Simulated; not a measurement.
# I6Si2B, a composed functional: a self-consistent calculation at fixed positions

Program: an electronic-structure code (development build), plane waves with its own PAW datasets. The cell is a crystal's, with a point defect. It was generated, and needn't be a real material.

## Input

Lengths are in Å, energies in eV and positions fractional. Keys for the starting density, mixing and convergence are left out.

```yaml
crystal:
  lattice:
    - [7.425061, 0.015748, 0.03394]
    - [-3.698892, 6.418817, -0.006213]
    - [-3.672806, 2.147231, 7.720304]
  atoms:
    - { symbol: I, position: [0.424554, 0.247025, 0.243669] }
    - { symbol: I, position: [0.749963, 0.903259, 0.254838] }
    - { symbol: I, position: [0.074264, 0.596041, 0.260418] }
    - { symbol: I, position: [0.59893, 0.773894, 0.714736] }
    - { symbol: I, position: [0.246086, 0.079668, 0.751594] }
    - { symbol: I, position: [0.905191, 0.42206, 0.734375] }
    - { symbol: Si, position: [0.072881, 0.956085, 0.162988] }
    - { symbol: Si, position: [0.947919, 0.057993, 0.838804] }
    - { symbol: B, position: [0.683105, 0.382852, 0.004188] }
kpoints:
  mp_grid: { grid: [2, 2, 1], shift: [0, 0, 0] }
magnetization:
  spin_polarized: false
scf:
  occupations: { method: gaussian, width: 0.0197 }
hamiltonian:
  pseudopotentials: { kind: paw }
  xc: { preset: r2scan0, exx: 0.274 }
basis:
  ecutwfc: 500
```

## Result

The hybrid ran on the mesh above. Its free energy and density were then corrected to a 3×3×3 mesh, by adding the change that an r2SCAN run showed between the two meshes.

- Free energy: -46600.0901 eV per cell, -5177.7878 eV per atom (its zero depends on the PAW datasets)
- Valence electrons: 113
- k-points at the start of the run: 4
- Spin: not polarised

Electrons near each atom are the smooth valence density's integral over a sphere (radii in Å: I 1.40, Si 1.40, B 1.15). The spheres may overlap, only waves up to 11 Å⁻¹ are summed, and the values aren't ionic charges.

| Atom | Electrons |
|---|---|
| I 1 | 15.10 |
| I 2 | 15.06 |
| I 3 | 15.11 |
| I 4 | 15.07 |
| I 5 | 15.09 |
| I 6 | 15.06 |
| Si 7 | 3.28 |
| Si 8 | 3.15 |
| B 9 | 1.81 |

Long-wave Fourier components of the smooth valence density, as its integral over the cell times exp(-iG·r), in electrons:

| h k l | d, Å | Re | Im |
|---|---|---|---|
| 0 0 1 | 7.733 | 0.25 | -0.46 |
| 1 0 0 | 6.222 | 4.89 | 5.31 |
| 0 1 0 | 6.188 | 6.04 | 0.87 |
| 1 -1 -1 | 6.175 | 7.23 | -4.81 |
| 1 -1 0 | 5.630 | 3.04 | -6.31 |
| 0 1 1 | 5.630 | 5.48 | -3.72 |
| 1 0 -1 | 5.608 | 3.69 | -2.18 |
| 1 0 1 | 4.331 | -0.35 | -0.53 |
| 0 1 -1 | 4.299 | -0.76 | -6.25 |
| 1 -1 -2 | 4.290 | -2.57 | 4.67 |
| 0 0 2 | 3.867 | -70.9 | -6.03 |
| 1 -1 1 | 3.771 | -1.53 | -5.15 |
| 0 1 2 | 3.768 | -1.78 | -1.23 |
| 1 0 -2 | 3.748 | -6.11 | -5.16 |

This state isn't known to be the ground state.
